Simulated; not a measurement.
# Re4B4, r2SCAN: a self-consistent calculation at fixed positions

Program: an electronic-structure code (development build), plane waves with its own PAW datasets. The cell is a known structure type with other elements put in, at an estimated volume. It was generated, and needn't be a real material.

## Input

Lengths are in Å, energies in eV and positions fractional. Keys for the starting density, mixing and convergence are left out.

```yaml
crystal:
  lattice:
    - [4.26449218, 0.0, 0.0]
    - [0.0, 4.26449218, 0.0]
    - [0.0, 0.0, 4.26449218]
  atoms:
    - { symbol: Re, position: [0.14, 0.14, 0.14] }
    - { symbol: Re, position: [0.36, 0.86, 0.64] }
    - { symbol: Re, position: [0.64, 0.36, 0.86] }
    - { symbol: Re, position: [0.86, 0.64, 0.36] }
    - { symbol: B, position: [0.84, 0.84, 0.84] }
    - { symbol: B, position: [0.66, 0.16, 0.34] }
    - { symbol: B, position: [0.34, 0.66, 0.16] }
    - { symbol: B, position: [0.16, 0.34, 0.66] }
kpoints:
  mp_grid: { grid: [4, 4, 4], shift: [0.0, 0.0, 0.0] }
magnetization:
  spin_polarized: false
scf:
  occupations: { method: gaussian, width: 0.0776 }
  lower_state_search: "off"
hamiltonian:
  pseudopotentials: { kind: paw }
  xc: r2scan
basis:
  ecutwfc: 500
```

## Result

- Free energy: -44147.8256 eV per cell, -5518.4782 eV per atom (its zero depends on the PAW datasets)
- Energy extrapolated to zero smearing: -44147.8142 eV per cell
- Valence electrons: 72
- k-points at the start of the run: 11
- Spin: not polarised

Electrons near each atom are the smooth valence density's integral over a sphere (radii in Å: Re 1.40, B 1.15). The spheres may overlap, only waves up to 11 Å⁻¹ are summed, and the values aren't ionic charges.

| Atom | Electrons |
|---|---|
| Re 1 | 14.53 |
| Re 2 | 14.53 |
| Re 3 | 14.53 |
| Re 4 | 14.53 |
| B 5 | 3.27 |
| B 6 | 3.27 |
| B 7 | 3.27 |
| B 8 | 3.27 |

Long-wave Fourier components of the smooth valence density, as its integral over the cell times exp(-iG·r), in electrons:

| h k l | d, Å | Re | Im |
|---|---|---|---|
| 0 1 1 | 3.015 | 0.00 | -13.8 |
| 0 1 -1 | 3.015 | 0.00 | -13.8 |
| 1 0 1 | 3.015 | 0.00 | -13.8 |
| 1 0 -1 | 3.015 | 0.00 | 13.8 |
| 1 1 0 | 3.015 | 0.00 | -13.8 |
| 1 -1 0 | 3.015 | 0.00 | -13.8 |
| 1 1 1 | 2.462 | 7.31 | 9.48 |
| 1 1 -1 | 2.462 | 7.31 | -9.48 |
| 1 -1 1 | 2.462 | 7.31 | -9.48 |
| 1 -1 -1 | 2.462 | 7.31 | 9.48 |
| 0 0 2 | 2.132 | -4.82 | 0.00 |
| 0 2 0 | 2.132 | -4.82 | 0.00 |
| 2 0 0 | 2.132 | -4.82 | 0.00 |
| 0 1 2 | 1.907 | 0.00 | -9.50 |

This state isn't known to be the ground state.
